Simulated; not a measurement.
# Ni3V, PBE: a self-consistent calculation at fixed positions

Program: an electronic-structure code (development build), plane waves with its own PAW datasets. The cell matches entry 1537762 of the Crystallography Open Database, at 1.008 times its volume per atom.

## Input

Lengths are in Å, energies in eV and positions fractional. Keys for the starting density, mixing and convergence are left out.

```yaml
crystal:
  lattice:
    - [-1.77472472, 1.77472472, 3.6196363]
    - [1.77472472, -1.77472472, 3.6196363]
    - [1.77472472, 1.77472472, -3.6196363]
  atoms:
    - { symbol: Ni, position: [0.75, 0.25, 0.5], spin: 2, spin_axis: [0.28793, 0.5171, 0.80605] }
    - { symbol: Ni, position: [0.25, 0.75, 0.5], spin: 2, spin_axis: [-0.42824, 0.46106, 0.7772] }
    - { symbol: Ni, position: [0.5, 0.5, 0.0], spin: 2, spin_axis: [-0.58584, -0.61021, -0.53333] }
    - { symbol: V, position: [0.0, 0.0, 0.0], spin: 2, spin_axis: [0.94117, -0.3133, 0.12666] }
kpoints:
  mp_grid: { grid: [6, 6, 7], shift: [0.5, 0.5, 0.5] }
magnetization:
  noncollinear: true
  spin_orbit: false
scf:
  occupations: { method: fermi_dirac }
hamiltonian:
  pseudopotentials: { kind: paw }
  xc: pbe
basis:
  ecutwfc: 420
```

## Result

- Free energy: -20432.6085 eV per cell, -5108.1521 eV per atom (its zero depends on the PAW datasets)
- Energy extrapolated to zero smearing: -20432.5566 eV per cell
- Valence electrons: 67
- k-points at the start of the run: 129
- Spin: spinor wavefunctions, with every site's spin moment under 0.01 μB

Electrons near each atom are the smooth valence density's integral over a sphere (radii in Å: Ni 1.38, V 1.40). The spheres may overlap, only waves up to 11 Å⁻¹ are summed, and the values aren't ionic charges.

| Atom | Electrons |
|---|---|
| Ni 1 | 17.99 |
| Ni 2 | 17.99 |
| Ni 3 | 18.01 |
| V 4 | 12.46 |

Long-wave Fourier components of the smooth valence density, as its integral over the cell times exp(-iG·r), in electrons:

| h k l | d, Å | Re | Im |
|---|---|---|---|
| 1 1 -1 | 3.620 | -5.35 | 0.00 |
| 0 1 0 | 3.187 | -5.34 | 0.00 |
| 0 1 -1 | 3.187 | -5.34 | 0.00 |
| 1 0 0 | 3.187 | -5.34 | 0.00 |
| 1 0 -1 | 3.187 | -5.34 | 0.00 |
| 0 0 1 | 2.510 | -5.17 | 0.00 |
| 1 -1 0 | 2.510 | -5.17 | 0.00 |
| 2 0 -1 | 2.062 | 37.9 | 0.00 |
| 0 2 -1 | 2.062 | 37.9 | 0.00 |
| 1 1 0 | 2.062 | 37.9 | 0.00 |
| 1 1 -2 | 2.062 | 37.9 | 0.00 |
| 1 2 -2 | 1.996 | -4.79 | 0.00 |
| 1 2 -1 | 1.996 | -4.79 | 0.00 |
| 2 1 -2 | 1.996 | -4.79 | 0.00 |

This state isn't known to be the ground state.
